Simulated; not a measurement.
# NaBr6YCs2, RPBE: a self-consistent calculation at fixed positions

Program: an electronic-structure code (development build), plane waves with its own PAW datasets. The cell is a slab in vacuum. It was generated, and needn't be a real material.

## Input

Lengths are in Å, energies in eV and positions fractional. Keys for the starting density, mixing and convergence are left out.

```yaml
crystal:
  lattice:
    - [8.049314, 0.0, 0.0]
    - [3.973602, 6.961893, 0.0]
    - [0.0, 0.0, 21.81469651]
  atoms:
    - { symbol: Na, position: [0.528186, 0.533806, 0.38964558] }
    - { symbol: Br, position: [0.549432, 0.032755, 0.59262737] }
    - { symbol: Br, position: [0.391217, 0.370372, 0.44606209] }
    - { symbol: Br, position: [0.896629, 0.363331, 0.45692487] }
    - { symbol: Br, position: [0.090919, 0.99934, 0.59694918] }
    - { symbol: Br, position: [0.090326, 0.488748, 0.61035442] }
    - { symbol: Br, position: [0.36195, 0.876924, 0.45806] }
    - { symbol: "Y", position: [0.245093, 0.192198, 0.54160632] }
    - { symbol: Cs, position: [0.563841, 0.512712, 0.60271584] }
    - { symbol: Cs, position: [0.886448, 0.846203, 0.45420199] }
kpoints:
  mp_grid: { grid: [3, 3, 1], shift: [0.5, 0.5, 0.0] }
magnetization:
  spin_polarized: false
scf:
  occupations: { method: cold, width: 0.0243 }
  lower_state_search: "off"
hamiltonian:
  pseudopotentials: { kind: paw }
  xc: rpbe
efield:
  axis: 3
  dipole_correction: true
  amplitude: -0.239
basis:
  ecutwfc: 420
```

## Result

- Free energy: -33459.0283 eV per cell, -3345.9028 eV per atom (its zero depends on the PAW datasets)
- Energy extrapolated to zero smearing: -33459.0283 eV per cell
- Valence electrons: 80
- k-points at the start of the run: 5
- Spin: not polarised

Electrons near each atom are the smooth valence density's integral over a sphere (radii in Å: Na 1.40, Br 1.40, Y 1.40, Cs 1.40). The spheres may overlap, only waves up to 11 Å⁻¹ are summed, and the values aren't ionic charges.

| Atom | Electrons |
|---|---|
| Na 1 | 8.32 |
| Br 2 | 6.24 |
| Br 3 | 6.15 |
| Br 4 | 6.10 |
| Br 5 | 6.13 |
| Br 6 | 6.17 |
| Br 7 | 6.14 |
| Y 8 | 9.00 |
| Cs 9 | 6.68 |
| Cs 10 | 6.68 |

Long-wave Fourier components of the smooth valence density, as its integral over the cell times exp(-iG·r), in electrons:

| h k l | d, Å | Re | Im |
|---|---|---|---|
| 0 0 1 | 21.815 | -69.3 | 6.29 |
| 0 0 2 | 10.907 | 42.3 | -7.92 |
| 0 0 3 | 7.272 | -10.9 | 3.62 |
| 1 0 0 | 6.991 | -8.09 | -10.0 |
| 0 1 0 | 6.962 | -5.47 | -7.03 |
| 1 1 0 | 6.947 | -0.51 | -6.42 |
| 1 0 1 | 6.657 | 10.5 | 13.5 |
| 1 0 -1 | 6.657 | 1.87 | 5.04 |
| 0 1 1 | 6.632 | 6.83 | 11.6 |
| 0 1 -1 | 6.632 | -0.74 | 1.91 |
| 1 1 1 | 6.619 | 1.77 | -0.80 |
| 1 1 -1 | 6.619 | 1.93 | 12.2 |
| 1 0 2 | 5.886 | -8.40 | -13.5 |
| 1 0 -2 | 5.886 | 5.85 | -1.23 |

This state isn't known to be the ground state.
